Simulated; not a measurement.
# Tm3GeMn3Ga2, r2SCAN: a self-consistent calculation at fixed positions

Program: an electronic-structure code (development build), plane waves with its own PAW datasets. The cell is a known structure type with other elements put in, then strained and with its atoms displaced. It was generated, and needn't be a real material.

## Input

Lengths are in Å, energies in eV and positions fractional. Keys for the starting density, mixing and convergence are left out.

```yaml
crystal:
  lattice:
    - [3.467556, 5.987563, -0.012287]
    - [-3.460357, 5.983407, -0.013343]
    - [0.000644, -0.009016, 4.227347]
  atoms:
    - { symbol: Tm, position: [0.579784, 0.385604, 0.460309] }
    - { symbol: Tm, position: [0.415049, 0.036153, 0.454347] }
    - { symbol: Tm, position: [0.024185, 0.552522, 0.463894] }
    - { symbol: Ge, position: [0.005982, 0.93468, 0.497905] }
    - { symbol: Mn, position: [0.202102, 0.763159, 0.091721] }
    - { symbol: Mn, position: [0.780026, 0.975064, 0.028675] }
    - { symbol: Mn, position: [0.984956, 0.2255, 0.949867] }
    - { symbol: Ga, position: [0.339558, 0.320785, 0.05433] }
    - { symbol: Ga, position: [0.630965, 0.70084, 0.907307] }
kpoints:
  mp_grid: { grid: [3, 3, 4], shift: [0.5, 0.0, 0.0] }
magnetization:
  spin_polarized: false
scf:
  occupations: { method: fermi_dirac, width: 0.0391 }
  lower_state_search: standard
hamiltonian:
  pseudopotentials: { kind: paw }
  xc: r2scan
basis:
  ecutwfc: 500
```

## Result

- Free energy: -62356.2991 eV per cell, -6928.4777 eV per atom (its zero depends on the PAW datasets)
- Energy extrapolated to zero smearing: -62356.1905 eV per cell
- Valence electrons: 154
- k-points at the start of the run: 19
- Spin: not polarised

Electrons near each atom are the smooth valence density's integral over a sphere (radii in Å: Tm 1.40, Ge 1.40, Mn 1.40, Ga 1.40). The spheres may overlap, only waves up to 11 Å⁻¹ are summed, and the values aren't ionic charges.

| Atom | Electrons |
|---|---|
| Tm 1 | 20.95 |
| Tm 2 | 21.04 |
| Tm 3 | 21.04 |
| Ge 4 | 13.39 |
| Mn 5 | 14.61 |
| Mn 6 | 14.49 |
| Mn 7 | 14.14 |
| Ga 8 | 12.49 |
| Ga 9 | 12.04 |

Long-wave Fourier components of the smooth valence density, as its integral over the cell times exp(-iG·r), in electrons:

| h k l | d, Å | Re | Im |
|---|---|---|---|
| 1 0 0 | 5.999 | 3.04 | -3.87 |
| 0 1 0 | 5.993 | 4.67 | -3.64 |
| 1 1 0 | 5.985 | -1.02 | 15.4 |
| 0 0 1 | 4.227 | -12.0 | -17.1 |
| 1 -1 0 | 3.464 | -1.16 | -14.6 |
| 1 1 -1 | 3.460 | -8.07 | -4.29 |
| 2 1 0 | 3.460 | 8.99 | 15.3 |
| 1 0 -1 | 3.459 | 18.8 | 1.12 |
| 0 1 -1 | 3.458 | 10.3 | 5.22 |
| 1 2 0 | 3.456 | -1.91 | -2.86 |
| 1 0 1 | 3.453 | -5.43 | 7.65 |
| 0 1 1 | 3.450 | 8.77 | 4.70 |
| 1 1 1 | 3.446 | 23.3 | -9.07 |
| 2 0 0 | 3.000 | 28.2 | -5.93 |

This state isn't known to be the ground state.
